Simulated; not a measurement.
# Bi2O9SrTa2, a composed functional: a self-consistent calculation at fixed positions

Program: an electronic-structure code (development build), plane waves with its own PAW datasets. The cell is disordered. It was generated, and needn't be a real material.

## Input

Lengths are in Å, energies in eV and positions fractional. Keys for the starting density, mixing and convergence are left out.

```yaml
crystal:
  lattice:
    - [5.141866, 0.260522, -0.194723]
    - [-0.3924, 6.034653, 0.664994]
    - [-1.055595, -1.278222, 6.610634]
  atoms:
    - { symbol: Bi, position: [0.727433, 0.178696, 0.090947] }
    - { symbol: Bi, position: [0.000744, 0.438264, 0.678199] }
    - { symbol: O, position: [0.893467, 0.124314, 0.443411] }
    - { symbol: O, position: [0.183523, 0.099743, 0.192211] }
    - { symbol: O, position: [0.5929, 0.484897, 0.844279] }
    - { symbol: Sr, position: [0.424374, 0.471946, 0.386665] }
    - { symbol: O, position: [0.037993, 0.464426, 0.053581] }
    - { symbol: O, position: [0.73603, 0.572022, 0.12427] }
    - { symbol: O, position: [0.776504, 0.788234, 0.340332] }
    - { symbol: O, position: [0.32393, 0.351305, 0.962374] }
    - { symbol: O, position: [0.544538, 0.014374, 0.342914] }
    - { symbol: O, position: [0.116128, 0.846077, 0.307503] }
    - { symbol: Ta, position: [0.730195, 0.900356, 0.696682] }
    - { symbol: Ta, position: [0.329337, 0.782606, 0.985087] }
kpoints:
  mp_grid: { grid: [4, 3, 3], shift: [0.5, 0.0, 0.0] }
magnetization:
  spin_polarized: false
scf:
  occupations: { method: cold, width: 0.0477 }
  lower_state_search: "off"
hamiltonian:
  pseudopotentials: { kind: paw }
  xc:
    exchange: { pbe: { weight: 1.0, kappa: 0.631, mu: 0.2129 } }
    correlation: pbesol
basis:
  ecutwfc: 420
```

## Result

- Free energy: -53272.4807 eV per cell, -3805.1772 eV per atom (its zero depends on the PAW datasets)
- Energy extrapolated to zero smearing: -53272.4819 eV per cell
- Valence electrons: 120
- k-points at the start of the run: 18
- Spin: not polarised

Electrons near each atom are the smooth valence density's integral over a sphere (radii in Å: Bi 1.40, O 0.95, Sr 1.40, Ta 1.40). The spheres may overlap, only waves up to 11 Å⁻¹ are summed, and the values aren't ionic charges.

| Atom | Electrons |
|---|---|
| Bi 1 | 12.75 |
| Bi 2 | 12.75 |
| O 3 | 5.46 |
| O 4 | 5.42 |
| O 5 | 5.43 |
| Sr 6 | 8.07 |
| O 7 | 5.47 |
| O 8 | 5.42 |
| O 9 | 5.38 |
| O 10 | 5.48 |
| O 11 | 5.42 |
| O 12 | 5.32 |
| Ta 13 | 10.71 |
| Ta 14 | 10.64 |

Long-wave Fourier components of the smooth valence density, as the integral over the cell of the density times exp(-iG·r), in electrons:

| h k l | d, Å | Re | Im |
|---|---|---|---|
| 0 0 1 | 6.658 | 12.9 | -11.0 |
| 0 1 0 | 6.066 | -3.80 | -2.13 |
| 1 0 0 | 5.045 | 1.72 | 12.9 |
| 0 1 -1 | 4.662 | -5.72 | 9.72 |
| 1 0 -1 | 4.481 | -4.80 | -10.9 |
| 0 1 1 | 4.325 | -9.88 | -17.1 |
| 1 -1 0 | 3.943 | -5.50 | 12.6 |
| 1 1 0 | 3.817 | -0.60 | 3.00 |
| 1 0 1 | 3.678 | -9.72 | -3.69 |
| 1 1 -1 | 3.641 | 6.68 | 4.09 |
| 1 -1 -1 | 3.568 | 0.31 | -3.15 |
| 0 0 2 | 3.329 | -0.93 | -2.26 |
| 1 -1 1 | 3.241 | -19.6 | -9.13 |
| 1 0 -2 | 3.080 | -15.5 | 8.33 |

This state isn't known to be the ground state.
